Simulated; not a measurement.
# Mn8Au8Sb8, a composed functional: a self-consistent calculation at fixed positions

Program: an electronic-structure code (development build), plane waves with its own PAW datasets. The cell is disordered. It was generated, and needn't be a real material.

## Input

Lengths are in Å, energies in eV and positions fractional. Keys for the starting density, mixing and convergence are left out.

```yaml
crystal:
  lattice:
    - [8.53557, 0.624999, 2.051458]
    - [0.305113, 9.309291, 0.543258]
    - [0.386964, 0.013861, 7.58069]
  atoms:
    - { symbol: Mn, position: [0.016833, 0.233809, 0.374071] }
    - { symbol: Mn, position: [0.906804, 0.59589, 0.09176] }
    - { symbol: Mn, position: [0.981009, 0.866711, 0.416667] }
    - { symbol: Mn, position: [0.498562, 0.749019, 0.129999] }
    - { symbol: Mn, position: [0.393194, 0.612735, 0.500744] }
    - { symbol: Mn, position: [0.760851, 0.093503, 0.640057] }
    - { symbol: Mn, position: [0.441584, 0.532785, 0.890575] }
    - { symbol: Mn, position: [0.698631, 0.726391, 0.433724] }
    - { symbol: Au, position: [0.314567, 0.357358, 0.353912] }
    - { symbol: Au, position: [0.17716, 0.760468, 0.90698] }
    - { symbol: Au, position: [0.269724, 0.919257, 0.50652] }
    - { symbol: Au, position: [0.471375, 0.289618, 0.648125] }
    - { symbol: Au, position: [0.457021, 0.965795, 0.754993] }
    - { symbol: Au, position: [0.81692, 0.944373, 0.084295] }
    - { symbol: Au, position: [0.131147, 0.481654, 0.753513] }
    - { symbol: Au, position: [0.666647, 0.410859, 0.306739] }
    - { symbol: Sb, position: [0.754306, 0.792263, 0.786848] }
    - { symbol: Sb, position: [0.244713, 0.289105, 0.015064] }
    - { symbol: Sb, position: [0.791368, 0.472875, 0.806516] }
    - { symbol: Sb, position: [0.589394, 0.244133, 0.981431] }
    - { symbol: Sb, position: [0.914168, 0.239662, 0.031267] }
    - { symbol: Sb, position: [0.000407, 0.54666, 0.438201] }
    - { symbol: Sb, position: [0.240941, 0.982609, 0.129094] }
    - { symbol: Sb, position: [0.535003, 0.091966, 0.342538] }
kpoints:
  mp_grid: { grid: [2, 2, 3], shift: [0.0, 0.0, 0.5] }
magnetization:
  spin_polarized: false
scf:
  occupations: { method: fermi_dirac }
  lower_state_search: "off"
hamiltonian:
  pseudopotentials: { kind: paw }
  xc: { exchange: r2scan, correlation: pbesol }
basis:
  ecutwfc: 500
```

## Result

- Free energy: -188715.1615 eV per cell, -7863.1317 eV per atom (its zero depends on the PAW datasets)
- Energy extrapolated to zero smearing: -188714.6855 eV per cell
- Valence electrons: 392
- k-points at the start of the run: 8
- Spin: not polarised

Electrons near each atom are the smooth valence density's integral over a sphere (radii in Å: Mn 1.40, Au 1.40, Sb 1.40). The spheres may overlap, only waves up to 11 Å⁻¹ are summed, and the values aren't ionic charges.

| Atom | Electrons |
|---|---|
| Mn 1 | 13.90 |
| Mn 2 | 13.90 |
| Mn 3 | 13.88 |
| Mn 4 | 13.82 |
| Mn 5 | 13.85 |
| Mn 6 | 13.89 |
| Mn 7 | 13.92 |
| Mn 8 | 13.87 |
| Au 9 | 17.77 |
| Au 10 | 17.67 |
| Au 11 | 17.71 |
| Au 12 | 17.79 |
| Au 13 | 17.71 |
| Au 14 | 17.70 |
| Au 15 | 17.78 |
| Au 16 | 17.71 |
| Sb 17 | 13.02 |
| Sb 18 | 13.08 |
| Sb 19 | 13.06 |
| Sb 20 | 13.10 |
| Sb 21 | 13.04 |
| Sb 22 | 13.00 |
| Sb 23 | 13.00 |
| Sb 24 | 12.95 |

Long-wave Fourier components of the smooth valence density, as its integral over the cell times exp(-iG·r), in electrons:

| h k l | d, Å | Re | Im |
|---|---|---|---|
| 0 1 0 | 9.263 | -13.2 | -1.51 |
| 1 0 0 | 8.398 | -21.9 | -0.72 |
| 0 0 1 | 7.278 | -2.35 | -3.19 |
| 1 1 0 | 6.568 | -10.7 | 19.6 |
| 1 0 1 | 6.459 | 18.5 | -7.02 |
| 1 -1 0 | 5.925 | -6.92 | -10.0 |
| 0 1 1 | 5.809 | -11.6 | -9.02 |
| 0 1 -1 | 5.641 | 9.55 | 8.52 |
| 1 1 1 | 5.583 | -21.0 | -11.0 |
| 1 -1 1 | 5.052 | -13.8 | -25.5 |
| 1 0 -1 | 4.871 | 3.13 | 26.3 |
| 0 2 0 | 4.631 | 1.26 | 34.5 |
| 1 1 -1 | 4.383 | 30.1 | -1.91 |
| 1 2 0 | 4.245 | 31.5 | -6.97 |

This state isn't known to be the ground state.
